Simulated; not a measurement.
# CsHgBr3, PBE: a self-consistent calculation at fixed positions

Program: an electronic-structure code (development build), plane waves with its own PAW datasets. The cell is strained, with displaced atoms. It was generated, and needn't be a real material.

## Input

Lengths are in Å, energies in eV and positions fractional. Keys for the starting density, mixing and convergence are left out.

```yaml
crystal:
  lattice:
    - [5.818251, 0.042893, 0.055199]
    - [0.042893, 5.560057, 0.005214]
    - [0.055199, 0.005214, 5.607384]
  atoms:
    - { symbol: Cs, position: [0.022391, 0.088132, 0.952749] }
    - { symbol: Hg, position: [0.484674, 0.567103, 0.47399] }
    - { symbol: Br, position: [0.985195, 0.521048, 0.481093] }
    - { symbol: Br, position: [0.52573, 0.010562, 0.476789] }
    - { symbol: Br, position: [0.477661, 0.46725, 0.969215] }
kpoints:
  mp_grid: { grid: [3, 3, 3], shift: [0.5, 0.5, 0.5] }
magnetization:
  spin_polarized: false
scf:
  occupations: { method: fermi_dirac }
  lower_state_search: "off"
hamiltonian:
  pseudopotentials: { kind: paw }
  xc: pbe
basis:
  ecutwfc: 420
```

## Result

- Free energy: -27838.5014 eV per cell, -5567.7003 eV per atom (its zero depends on the PAW datasets)
- Energy extrapolated to zero smearing: -27838.4988 eV per cell
- Valence electrons: 50
- k-points at the start of the run: 14
- Spin: not polarised

Electrons near each atom are the smooth valence density's integral over a sphere (radii in Å: Cs 1.40, Hg 1.40, Br 1.40). The spheres may overlap, only waves up to 11 Å⁻¹ are summed, and the values aren't ionic charges.

| Atom | Electrons |
|---|---|
| Cs 1 | 6.68 |
| Hg 2 | 18.45 |
| Br 3 | 6.04 |
| Br 4 | 6.11 |
| Br 5 | 6.04 |

Long-wave Fourier components of the smooth valence density, as its integral over the cell times exp(-iG·r), in electrons:

| h k l | d, Å | Re | Im |
|---|---|---|---|
| 1 0 0 | 5.817 | -16.3 | -1.92 |
| 0 0 1 | 5.607 | -16.4 | -1.33 |
| 0 1 0 | 5.560 | -15.6 | 2.95 |
| 1 0 1 | 4.076 | 15.2 | 2.20 |
| 1 1 0 | 4.050 | 13.4 | -5.25 |
| 1 0 -1 | 3.998 | 14.6 | -3.92 |
| 1 -1 0 | 3.989 | 13.1 | 8.49 |
| 0 1 1 | 3.951 | 14.9 | -7.06 |
| 0 1 -1 | 3.945 | 11.1 | -11.9 |
| 1 1 1 | 3.306 | -0.29 | 2.54 |
| 1 -1 1 | 3.269 | 2.07 | -4.40 |
| 1 1 -1 | 3.260 | -0.19 | 2.12 |
| 1 -1 -1 | 3.232 | 0.59 | -5.47 |
| 2 0 0 | 2.909 | 22.4 | 1.96 |

This state isn't known to be the ground state.
